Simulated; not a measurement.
# CaI2, r2SCAN: a self-consistent calculation at fixed positions

Program: an electronic-structure code (development build), plane waves with its own PAW datasets. The cell is strained, with displaced atoms. It was generated, and needn't be a real material.

## Input

Lengths are in Å, energies in eV and positions fractional. Keys for the starting density, mixing and convergence are left out.

```yaml
crystal:
  lattice:
    - [2.252449, 3.771747, 0.030881]
    - [-2.346976, 3.826322, -0.083531]
    - [0.177747, -0.047224, 6.984403]
  atoms:
    - { symbol: Ca, position: [0.030439, 0.963936, 0.046319] }
    - { symbol: I, position: [0.304466, 0.361726, 0.249296] }
    - { symbol: I, position: [0.690007, 0.693918, 0.792093] }
kpoints:
  mp_grid: { grid: [5, 5, 3], shift: [0.5, 0.0, 0.0] }
magnetization:
  spin_polarized: false
scf:
  occupations: { method: fermi_dirac }
  lower_state_search: "off"
hamiltonian:
  pseudopotentials: { kind: paw }
  xc: r2scan
basis:
  ecutwfc: 500
```

## Result

- Free energy: -16882.9151 eV per cell, -5627.6384 eV per atom (its zero depends on the PAW datasets)
- Energy extrapolated to zero smearing: -16882.9151 eV per cell
- Valence electrons: 44
- k-points at the start of the run: 38
- Spin: not polarised

Electrons near each atom are the smooth valence density's integral over a sphere (radii in Å: Ca 1.40, I 1.40). The spheres may overlap, only waves up to 11 Å⁻¹ are summed, and the values aren't ionic charges.

| Atom | Electrons |
|---|---|
| Ca 1 | 8.48 |
| I 2 | 15.23 |
| I 3 | 15.18 |

Long-wave Fourier components of the smooth valence density, as its integral over the cell times exp(-iG·r), in electrons:

| h k l | d, Å | Re | Im |
|---|---|---|---|
| 0 0 1 | 6.977 | 12.3 | -2.92 |
| 0 1 0 | 3.973 | -5.72 | 3.71 |
| 1 0 0 | 3.890 | -2.09 | -1.44 |
| 1 1 0 | 3.798 | -8.54 | 2.65 |
| 0 1 -1 | 3.529 | 23.6 | 2.31 |
| 0 0 2 | 3.489 | -15.9 | 2.18 |
| 1 0 1 | 3.451 | -16.5 | -0.41 |
| 0 1 1 | 3.381 | -13.6 | 5.86 |
| 1 1 -1 | 3.354 | -13.2 | 2.49 |
| 1 0 -1 | 3.347 | 25.3 | 3.47 |
| 1 1 1 | 3.318 | 20.2 | -5.75 |
| 0 1 -2 | 2.689 | 16.7 | 4.85 |
| 1 0 2 | 2.645 | 5.03 | -3.87 |
| 1 1 -2 | 2.586 | 11.0 | 3.57 |

This state isn't known to be the ground state.
